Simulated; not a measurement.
# YPd2Si2, PBE +U: a self-consistent calculation at fixed positions

Program: an electronic-structure code (development build), plane waves with its own PAW datasets. The cell is strained, with displaced atoms. It was generated, and needn't be a real material.

## Input

Lengths are in Å, energies in eV and positions fractional. Keys for the starting density, mixing and convergence are left out.

```yaml
crystal:
  lattice:
    - [0.055888, 4.051485, 0.072431]
    - [3.971281, 0.055888, -0.073973]
    - [2.101832, 1.967279, -4.656074]
  atoms:
    - { symbol: "Y", position: [0.007903, 0.010384, 0.983366] }
    - { symbol: Pd, position: [0.718632, 0.205237, 0.544526] }
    - { symbol: Pd, position: [0.267124, 0.77859, 0.478561] }
    - { symbol: Si, position: [0.369908, 0.375783, 0.246331] }
    - { symbol: Si, position: [0.565822, 0.600482, 0.78679] }
kpoints:
  mp_grid: { grid: [5, 5, 4], shift: [0.0, 0.0, 0.5] }
magnetization:
  spin_polarized: false
scf:
  occupations: { method: fermi_dirac }
  lower_state_search: "off"
hamiltonian:
  pseudopotentials: { kind: paw }
  xc: pbe
  hubbard:
    projectors: all-electron-ortho-atomic
    sites: [{ species: Pd, l: d, u_eff: 1.74 }]
basis:
  ecutwfc: 420
```

## Result

- Free energy: -19067.9617 eV per cell, -3813.5923 eV per atom (its zero depends on the PAW datasets)
- Energy extrapolated to zero smearing: -19067.9298 eV per cell
- Valence electrons: 55
- k-points at the start of the run: 50
- Spin: not polarised

Electrons near each atom are the smooth valence density's integral over a sphere (radii in Å: Y 1.40, Pd 1.40, Si 1.40). The spheres may overlap, only waves up to 11 Å⁻¹ are summed, and the values aren't ionic charges.

| Atom | Electrons |
|---|---|
| Y 1 | 9.03 |
| Pd 2 | 17.91 |
| Pd 3 | 17.94 |
| Si 4 | 4.29 |
| Si 5 | 4.31 |

Eigenvalues of the Hubbard occupation matrices (for one spin):

- Pd 2 4d: 0.92 0.93 0.93 0.94 0.95
- Pd 3 4d: 0.92 0.92 0.94 0.94 0.95

Long-wave Fourier components of the smooth valence density, as its integral over the cell times exp(-iG·r), in electrons:

| h k l | d, Å | Re | Im |
|---|---|---|---|
| 0 0 1 | 4.651 | -20.6 | 2.86 |
| 1 0 0 | 3.763 | -0.46 | -1.13 |
| 0 1 1 | 3.701 | 3.25 | 0.35 |
| 1 0 1 | 3.662 | 2.61 | 0.15 |
| 0 1 0 | 3.600 | 9.84 | -0.30 |
| 1 1 1 | 2.876 | -15.3 | -0.20 |
| 1 -1 0 | 2.794 | -15.4 | 0.45 |
| 1 0 -1 | 2.507 | 11.5 | 0.32 |
| 0 1 2 | 2.490 | 1.02 | 0.86 |
| 1 -1 -1 | 2.453 | 23.3 | 0.98 |
| 1 1 2 | 2.447 | 23.2 | -0.59 |
| 1 1 0 | 2.444 | 22.0 | 1.32 |
| 1 0 2 | 2.418 | 9.34 | 0.13 |
| 0 1 -1 | 2.399 | -3.74 | -1.58 |

This state isn't known to be the ground state.
